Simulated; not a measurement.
# Rb2Na2S2, a composed functional: a self-consistent calculation at fixed positions

Program: an electronic-structure code (development build), plane waves with its own PAW datasets. The cell is strained, with displaced atoms. It was generated, and needn't be a real material.

## Input

Lengths are in Å, energies in eV and positions fractional. Keys for the starting density, mixing and convergence are left out.

```yaml
crystal:
  lattice:
    - [4.567592, 0.060948, -0.082454]
    - [0.060948, 4.503206, -0.048842]
    - [-0.132724, -0.07862, 7.402907]
  atoms:
    - { symbol: Rb, position: [0.970244, 0.454125, 0.647292] }
    - { symbol: Rb, position: [0.51708, 0.963155, 0.373243] }
    - { symbol: Na, position: [0.016477, 0.015083, 0.018248] }
    - { symbol: Na, position: [0.520845, 0.545404, 0.984807] }
    - { symbol: S, position: [0.040744, 0.465027, 0.227001] }
    - { symbol: S, position: [0.498908, 0.018169, 0.796392] }
kpoints:
  mp_grid: { grid: [4, 4, 3], shift: [0.0, 0.5, 0.5] }
magnetization:
  spin_polarized: false
scf:
  occupations: { method: cold, width: 0.0115 }
  lower_state_search: "off"
hamiltonian:
  pseudopotentials: { kind: paw }
  xc: { exchange: r2scan, correlation: pbe }
basis:
  ecutwfc: 500
```

## Result

- Free energy: -11351.8323 eV per cell, -1891.9720 eV per atom (its zero depends on the PAW datasets)
- Energy extrapolated to zero smearing: -11351.8323 eV per cell
- Valence electrons: 48
- k-points at the start of the run: 24
- Spin: not polarised

Electrons near each atom are the smooth valence density's integral over a sphere (radii in Å: Rb 1.40, Na 1.40, S 1.32). The spheres may overlap, only waves up to 11 Å⁻¹ are summed, and the values aren't ionic charges.

| Atom | Electrons |
|---|---|
| Rb 1 | 7.51 |
| Rb 2 | 7.51 |
| Na 3 | 8.40 |
| Na 4 | 8.38 |
| S 5 | 5.36 |
| S 6 | 5.39 |

Long-wave Fourier components of the smooth valence density, as the integral over the cell of the density times exp(-iG·r), in electrons:

| h k l | d, Å | Re | Im |
|---|---|---|---|
| 0 0 1 | 7.398 | 9.08 | 0.28 |
| 1 0 0 | 4.564 | -0.20 | 0.82 |
| 0 1 0 | 4.501 | 0.44 | -0.42 |
| 1 0 -1 | 3.948 | 1.55 | -0.03 |
| 0 1 -1 | 3.881 | -1.17 | 3.01 |
| 1 0 1 | 3.824 | -1.51 | -1.87 |
| 0 1 1 | 3.811 | 1.65 | -0.78 |
| 0 0 2 | 3.699 | 5.70 | 0.94 |
| 1 1 0 | 3.248 | -1.85 | -6.34 |
| 1 -1 0 | 3.164 | -0.71 | 3.92 |
| 1 1 -1 | 3.019 | 15.6 | -2.29 |
| 1 1 1 | 2.931 | 17.4 | -2.49 |
| 1 0 -2 | 2.925 | -1.06 | 13.3 |
| 1 -1 -1 | 2.919 | 15.1 | 0.66 |

This state isn't known to be the ground state.
